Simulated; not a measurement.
# Yb2Mn4Na6S12, a composed functional +U: a self-consistent calculation at fixed positions

Program: an electronic-structure code (development build), plane waves with its own PAW datasets. The cell is a slab in vacuum. It was generated, and needn't be a real material.

## Input

Lengths are in Å, energies in eV and positions fractional. Keys for the starting density, mixing and convergence are left out.

```yaml
crystal:
  lattice:
    - [6.447259, 0.0, 0.0]
    - [1.059343, 6.13113, 0.0]
    - [0.0, 0.0, 26.69812217]
  atoms:
    - { symbol: Yb, position: [0.030454, 0.051796, 0.32539632], spin: 1.0 }
    - { symbol: Yb, position: [0.277998, 0.518816, 0.51879312], spin: 1.0 }
    - { symbol: Mn, position: [0.115, 0.521134, 0.39240234], spin: 4.5 }
    - { symbol: Mn, position: [0.359333, 0.008416, 0.58321932], spin: 4.5 }
    - { symbol: Mn, position: [0.185972, 0.022393, 0.45596419], spin: 4.5 }
    - { symbol: Mn, position: [0.432497, 0.486008, 0.64957656], spin: 4.5 }
    - { symbol: Na, position: [0.645431, 0.278877, 0.42368225], spin: 0.0 }
    - { symbol: Na, position: [0.896918, 0.756591, 0.61992173], spin: 0.0 }
    - { symbol: Na, position: [0.565098, 0.794015, 0.36101604], spin: 0.0 }
    - { symbol: Na, position: [0.816304, 0.248132, 0.55300402], spin: 0.0 }
    - { symbol: Na, position: [0.735103, 0.776918, 0.4887016], spin: 0.0 }
    - { symbol: Na, position: [0.97726, 0.250266, 0.68162555], spin: 0.0 }
    - { symbol: S, position: [0.233916, 0.718311, 0.31837445], spin: 0.0 }
    - { symbol: S, position: [0.474818, 0.16829, 0.51067326], spin: 0.0 }
    - { symbol: S, position: [0.903241, 0.927501, 0.39910434], spin: 0.0 }
    - { symbol: S, position: [0.159583, 0.392294, 0.59014661], spin: 0.0 }
    - { symbol: S, position: [0.842264, 0.387356, 0.33493195], spin: 0.0 }
    - { symbol: S, position: [0.074305, 0.851592, 0.53176111], spin: 0.0 }
    - { symbol: S, position: [0.379566, 0.660429, 0.44388836], spin: 0.0 }
    - { symbol: S, position: [0.625082, 0.132592, 0.64254496], spin: 0.0 }
    - { symbol: S, position: [0.015304, 0.416397, 0.46878337], spin: 0.0 }
    - { symbol: S, position: [0.263176, 0.88108, 0.66815967], spin: 0.0 }
    - { symbol: S, position: [0.288947, 0.162164, 0.37381505], spin: 0.0 }
    - { symbol: S, position: [0.516189, 0.622669, 0.57028749], spin: 0.0 }
kpoints:
  mp_grid: { grid: [3, 3, 1], shift: [0.5, 0.5, 0.0] }
magnetization:
  spin_polarized: true
scf:
  occupations: { method: fermi_dirac }
hamiltonian:
  pseudopotentials: { kind: paw }
  xc: { exchange: rpbe, correlation: pbe }
  hubbard:
    projectors: all-electron-ortho-atomic
    sites: [{ species: Mn, l: d, u_eff: 3.03 }]
efield:
  axis: 3
  dipole_correction: true
basis:
  ecutwfc: 420
```

## Result

- Free energy: -63037.5286 eV per cell, -2626.5637 eV per atom (its zero depends on the PAW datasets)
- Energy extrapolated to zero smearing: -63037.3062 eV per cell
- Valence electrons: 234
- k-points at the start of the run: 5
- Spin: collinear

Electrons near each atom are the smooth valence density's integral over a sphere (radii in Å: Yb 1.40, Mn 1.40, Na 1.40, S 1.32). The spheres may overlap, only waves up to 11 Å⁻¹ are summed, and the values aren't ionic charges. The spin moments are the program's own, from other spheres that don't overlap.

| Atom | Electrons | Spin moment, μB |
|---|---|---|
| Yb 1 | 22.82 | -0.54 |
| Yb 2 | 23.22 | -0.65 |
| Mn 3 | 14.26 | 3.72 |
| Mn 4 | 14.14 | 3.97 |
| Mn 5 | 14.14 | 4.05 |
| Mn 6 | 14.06 | 4.12 |
| Na 7 | 8.39 | 0.00 |
| Na 8 | 8.31 | 0.00 |
| Na 9 | 8.42 | 0.00 |
| Na 10 | 8.40 | 0.00 |
| Na 11 | 8.41 | 0.00 |
| Na 12 | 8.24 | 0.00 |
| S 13 | 5.44 | -0.21 |
| S 14 | 5.59 | -0.08 |
| S 15 | 5.55 | -0.08 |
| S 16 | 5.61 | -0.10 |
| S 17 | 5.45 | -0.16 |
| S 18 | 5.60 | -0.10 |
| S 19 | 5.60 | -0.12 |
| S 20 | 5.37 | -0.10 |
| S 21 | 5.61 | -0.11 |
| S 22 | 5.25 | -0.19 |
| S 23 | 5.56 | -0.11 |
| S 24 | 5.65 | -0.09 |

Long-wave Fourier components of the smooth valence density, as its integral over the cell times exp(-iG·r), in electrons:

| h k l | d, Å | Re | Im |
|---|---|---|---|
| 0 0 1 | 26.698 | -178 | -11.2 |
| 0 0 2 | 13.349 | 59.3 | 8.48 |
| 0 0 3 | 8.899 | 27.4 | 5.46 |
| 0 0 4 | 6.675 | -33.2 | -15.6 |
| 1 0 0 | 6.353 | 17.2 | -46.6 |
| 1 0 1 | 6.181 | -6.77 | 10.4 |
| 1 0 -1 | 6.181 | -4.73 | 65.8 |
| 0 1 0 | 6.131 | 1.94 | -5.43 |
| 0 1 1 | 5.976 | 8.02 | -14.4 |
| 0 1 -1 | 5.976 | 1.44 | 17.3 |
| 1 0 2 | 5.737 | -14.9 | 11.6 |
| 1 0 -2 | 5.737 | -13.8 | -52.5 |
| 0 1 2 | 5.572 | -18.4 | 20.5 |
| 0 1 -2 | 5.572 | -14.4 | -9.11 |

This state isn't known to be the ground state.
